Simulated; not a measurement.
# B3N6NaSr4, revPBE: a self-consistent calculation at fixed positions

Program: an electronic-structure code (development build), plane waves with its own PAW datasets. The cell is a known structure type with other elements put in, at an estimated volume, with no exact symmetry. It was generated, and needn't be a real material.

## Input

Lengths are in Å, energies in eV and positions fractional. Keys for the starting density, mixing and convergence are left out.

```yaml
crystal:
  lattice:
    - [-3.79288496, 3.70042349, 3.68035029]
    - [3.7602533, -3.70167085, 3.64896697]
    - [3.70062283, 3.60940872, -3.68159863]
  atoms:
    - { symbol: B, position: [0.000694, 0.493469, 0.500969] }
    - { symbol: B, position: [0.498344, 0.999969, 0.495543] }
    - { symbol: B, position: [0.509462, 0.500561, 0.996302] }
    - { symbol: "N", position: [0.009196, 0.326714, 0.330248] }
    - { symbol: "N", position: [0.323739, 0.997459, 0.325506] }
    - { symbol: "N", position: [0.009093, 0.680837, 0.680556] }
    - { symbol: "N", position: [0.679983, 0.004931, 0.686099] }
    - { symbol: "N", position: [0.325157, 0.318117, 0.994945] }
    - { symbol: "N", position: [0.673834, 0.675761, 0.992416] }
    - { symbol: Na, position: [0.001841, 0.999072, 0.001567] }
    - { symbol: Sr, position: [0.499111, 0.497691, 0.49974] }
    - { symbol: Sr, position: [0.508504, 0.997776, 0.000902] }
    - { symbol: Sr, position: [0.99815, 0.002753, 0.489796] }
    - { symbol: Sr, position: [0.005298, 0.50391, 0.996349] }
kpoints:
  mp_grid: { grid: [4, 4, 4], shift: [0.5, 0.5, 0.0] }
magnetization:
  spin_polarized: false
scf:
  occupations: { method: fermi_dirac }
  lower_state_search: "off"
hamiltonian:
  pseudopotentials: { kind: paw }
  xc: revpbe
basis:
  ecutwfc: 420
```

## Result

- Free energy: -18478.6798 eV per cell, -1319.9057 eV per atom (its zero depends on the PAW datasets)
- Energy extrapolated to zero smearing: -18478.6798 eV per cell
- Valence electrons: 88
- k-points at the start of the run: 32
- Spin: not polarised

Electrons near each atom are the smooth valence density's integral over a sphere (radii in Å: B 1.15, N 1.02, Na 1.40, Sr 1.40). The spheres may overlap, only waves up to 11 Å⁻¹ are summed, and the values aren't ionic charges.

| Atom | Electrons |
|---|---|
| B 1 | 4.65 |
| B 2 | 4.82 |
| B 3 | 4.79 |
| N 4 | 5.20 |
| N 5 | 5.25 |
| N 6 | 5.13 |
| N 7 | 5.12 |
| N 8 | 5.12 |
| N 9 | 5.25 |
| Na 10 | 8.64 |
| Sr 11 | 8.13 |
| Sr 12 | 8.13 |
| Sr 13 | 8.13 |
| Sr 14 | 8.12 |

Long-wave Fourier components of the smooth valence density, as its integral over the cell times exp(-iG·r), in electrons:

| h k l | d, Å | Re | Im |
|---|---|---|---|
| 1 -1 0 | 5.287 | 6.74 | 0.53 |
| 1 0 -1 | 5.251 | 6.71 | 0.94 |
| 0 1 0 | 5.205 | 6.96 | -0.04 |
| 0 1 -1 | 5.176 | 7.02 | 1.56 |
| 1 0 0 | 5.174 | 6.75 | -0.31 |
| 0 0 1 | 5.156 | 6.94 | 0.26 |
| 1 -1 -1 | 3.729 | 0.59 | 0.34 |
| 1 1 -1 | 3.665 | 0.59 | 0.74 |
| 1 -1 1 | 3.654 | 0.58 | -0.59 |
| 2 -1 -1 | 3.060 | -5.95 | 0.20 |
| 1 -2 0 | 3.042 | -5.52 | 0.67 |
| 2 -1 0 | 3.024 | -5.69 | 0.35 |
| 2 0 -1 | 3.020 | -5.44 | -0.66 |
| 1 -2 1 | 3.016 | -4.86 | 0.22 |

This state isn't known to be the ground state.
